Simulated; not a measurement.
# Br4Li4O8H16, PBE: a self-consistent calculation at fixed positions

Program: an electronic-structure code (development build), plane waves with its own PAW datasets. The cell is disordered. It was generated, and needn't be a real material.

## Input

Lengths are in Å, energies in eV and positions fractional. Keys for the starting density, mixing and convergence are left out.

```yaml
crystal:
  lattice:
    - [8.195061, -0.262154, 0.015149]
    - [0.582853, 7.91043, 0.916649]
    - [1.04018, -2.056958, 5.533237]
  atoms:
    - { symbol: Br, position: [0.2767, 0.415998, 0.581048] }
    - { symbol: Br, position: [0.706646, 0.999553, 0.328775] }
    - { symbol: Br, position: [0.153327, 0.827372, 0.731603] }
    - { symbol: Br, position: [0.709985, 0.540115, 0.239982] }
    - { symbol: Li, position: [0.079849, 0.427768, 0.197293] }
    - { symbol: Li, position: [0.106159, 0.056414, 0.386542] }
    - { symbol: Li, position: [0.435215, 0.646047, 0.96071] }
    - { symbol: Li, position: [0.906219, 0.544945, 0.748802] }
    - { symbol: O, position: [0.611161, 0.916943, 0.930751] }
    - { symbol: O, position: [0.568539, 0.273139, 0.055899] }
    - { symbol: O, position: [0.067311, 0.157774, 0.851774] }
    - { symbol: O, position: [0.365986, 0.0184, 0.916257] }
    - { symbol: O, position: [0.442046, 0.676318, 0.523069] }
    - { symbol: O, position: [0.39978, 0.927365, 0.459067] }
    - { symbol: O, position: [0.422014, 0.135834, 0.284321] }
    - { symbol: O, position: [0.531966, 0.253654, 0.64485] }
    - { symbol: H, position: [0.338802, 0.250953, 0.082083] }
    - { symbol: H, position: [0.750055, 0.379925, 0.50071] }
    - { symbol: H, position: [0.424825, 0.469693, 0.236109] }
    - { symbol: H, position: [0.84159, 0.85021, 0.86712] }
    - { symbol: H, position: [0.703825, 0.742411, 0.028395] }
    - { symbol: H, position: [0.94393, 0.964698, 0.038935] }
    - { symbol: H, position: [0.146384, 0.620839, 0.950773] }
    - { symbol: H, position: [0.562673, 0.472693, 0.575641] }
    - { symbol: H, position: [0.782664, 0.276961, 0.685965] }
    - { symbol: H, position: [0.576078, 0.852928, 0.619109] }
    - { symbol: H, position: [0.279046, 0.243785, 0.843309] }
    - { symbol: H, position: [0.621639, 0.293241, 0.352391] }
    - { symbol: H, position: [0.575762, 0.061825, 0.747477] }
    - { symbol: H, position: [0.740635, 0.135202, 0.830967] }
    - { symbol: H, position: [0.814776, 0.814786, 0.525482] }
    - { symbol: H, position: [0.837765, 0.251564, 0.124724] }
kpoints:
  mp_grid: { grid: [3, 3, 3], shift: [0.0, 0.0, 0.5] }
magnetization:
  spin_polarized: false
scf:
  occupations: { method: fermi_dirac }
  lower_state_search: "off"
hamiltonian:
  pseudopotentials: { kind: paw }
  xc: pbe
basis:
  ecutwfc: 420
```

## Result

- Free energy: -16695.0890 eV per cell, -521.7215 eV per atom (its zero depends on the PAW datasets)
- Energy extrapolated to zero smearing: -16694.8502 eV per cell
- Valence electrons: 104
- k-points at the start of the run: 14
- Spin: not polarised

Electrons near each atom are the smooth valence density's integral over a sphere (radii in Å: Br 1.40, Li 1.40, O 0.95, H 0.66). The spheres may overlap, only waves up to 11 Å⁻¹ are summed, and the values aren't ionic charges.

| Atom | Electrons |
|---|---|
| Br 1 | 5.89 |
| Br 2 | 5.81 |
| Br 3 | 5.77 |
| Br 4 | 5.91 |
| Li 5 | 2.29 |
| Li 6 | 2.17 |
| Li 7 | 2.24 |
| Li 8 | 2.31 |
| O 9 | 5.26 |
| O 10 | 5.26 |
| O 11 | 5.27 |
| O 12 | 5.21 |
| O 13 | 5.29 |
| O 14 | 5.22 |
| O 15 | 5.20 |
| O 16 | 5.29 |
| H 17 | 0.41 |
| H 18 | 0.51 |
| H 19 | 0.43 |
| H 20 | 0.45 |
| H 21 | 0.46 |
| H 22 | 0.44 |
| H 23 | 0.52 |
| H 24 | 0.43 |
| H 25 | 0.47 |
| H 26 | 0.38 |
| H 27 | 0.40 |
| H 28 | 0.40 |
| H 29 | 0.38 |
| H 30 | 0.41 |
| H 31 | 0.44 |
| H 32 | 0.41 |

Long-wave Fourier components of the smooth valence density, as its integral over the cell times exp(-iG·r), in electrons:

| h k l | d, Å | Re | Im |
|---|---|---|---|
| 1 0 0 | 8.026 | -27.6 | -3.98 |
| 0 1 0 | 7.758 | 13.4 | -8.58 |
| 1 1 0 | 5.835 | -6.30 | 0.11 |
| 0 0 1 | 5.727 | -1.92 | 5.39 |
| 1 -1 0 | 5.352 | -5.66 | -6.13 |
| 0 1 -1 | 5.227 | 9.30 | -7.67 |
| 1 0 1 | 5.178 | 16.3 | 12.3 |
| 1 -1 1 | 4.654 | -1.60 | -3.98 |
| 1 0 -1 | 4.274 | -3.77 | -0.23 |
| 0 1 1 | 4.166 | 2.32 | -2.07 |
| 1 1 -1 | 4.149 | -5.46 | -5.39 |
| 1 1 1 | 4.028 | -5.22 | 4.92 |
| 2 0 0 | 4.013 | 7.92 | -3.56 |
| 0 2 0 | 3.879 | 3.43 | -0.58 |

This state isn't known to be the ground state.
